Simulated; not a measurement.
# HoC2, PBE: a self-consistent calculation at fixed positions

Program: an electronic-structure code (development build), plane waves with its own PAW datasets. The cell matches entry 1528325 of the Crystallography Open Database, at 1.048 times its volume per atom.

## Input

Lengths are in Å, energies in eV and positions fractional. Keys for the starting density, mixing and convergence are left out.

```yaml
crystal:
  lattice:
    - [0.0, 3.690036, 0.0]
    - [3.690036, 0.0, 0.0]
    - [1.845018, 1.845018, -3.114134]
  atoms:
    - { symbol: Ho, position: [0.0, 0.0, 0.0] }
    - { symbol: C, position: [0.3957, 0.3957, 0.2086] }
    - { symbol: C, position: [0.6043, 0.6043, 0.7914] }
kpoints:
  mp_grid: { grid: [6, 6, 6], shift: [0.0, 0.0, 0.5] }
magnetization:
  spin_polarized: false
scf:
  occupations: { method: fermi_dirac }
  lower_state_search: "off"
hamiltonian:
  pseudopotentials: { kind: paw }
  xc: pbe
basis:
  ecutwfc: 420
```

## Result

- Free energy: -11819.3330 eV per cell, -3939.7777 eV per atom (its zero depends on the PAW datasets)
- Energy extrapolated to zero smearing: -11819.0100 eV per cell
- Valence electrons: 29
- k-points at the start of the run: 28
- Spin: not polarised

Electrons near each atom are the smooth valence density's integral over a sphere (radii in Å: Ho 1.40, C 1.06). The spheres may overlap, only waves up to 11 Å⁻¹ are summed, and the values aren't ionic charges.

| Atom | Electrons |
|---|---|
| Ho 1 | 18.97 |
| C 2 | 4.21 |
| C 3 | 4.21 |

Long-wave Fourier components of the smooth valence density, as its integral over the cell times exp(-iG·r), in electrons:

| h k l | d, Å | Re | Im |
|---|---|---|---|
| 0 1 0 | 3.175 | 10.1 | 0.00 |
| 0 1 1 | 3.175 | 10.1 | 0.00 |
| 1 0 0 | 3.175 | 10.1 | 0.00 |
| 1 0 1 | 3.175 | 10.1 | 0.00 |
| 0 0 1 | 3.114 | 15.0 | 0.00 |
| 1 1 1 | 2.609 | 16.3 | 0.00 |
| 1 -1 0 | 2.609 | 16.3 | 0.00 |
| 1 1 0 | 2.000 | 10.0 | 0.00 |
| 1 1 2 | 2.000 | 10.0 | 0.00 |
| 1 -1 1 | 2.000 | 10.0 | 0.00 |
| 1 -1 -1 | 2.000 | 10.0 | 0.00 |
| 0 2 1 | 1.845 | 10.5 | 0.00 |
| 2 0 1 | 1.845 | 10.5 | 0.00 |
| 0 1 2 | 1.809 | 8.83 | 0.00 |

This state isn't known to be the ground state.
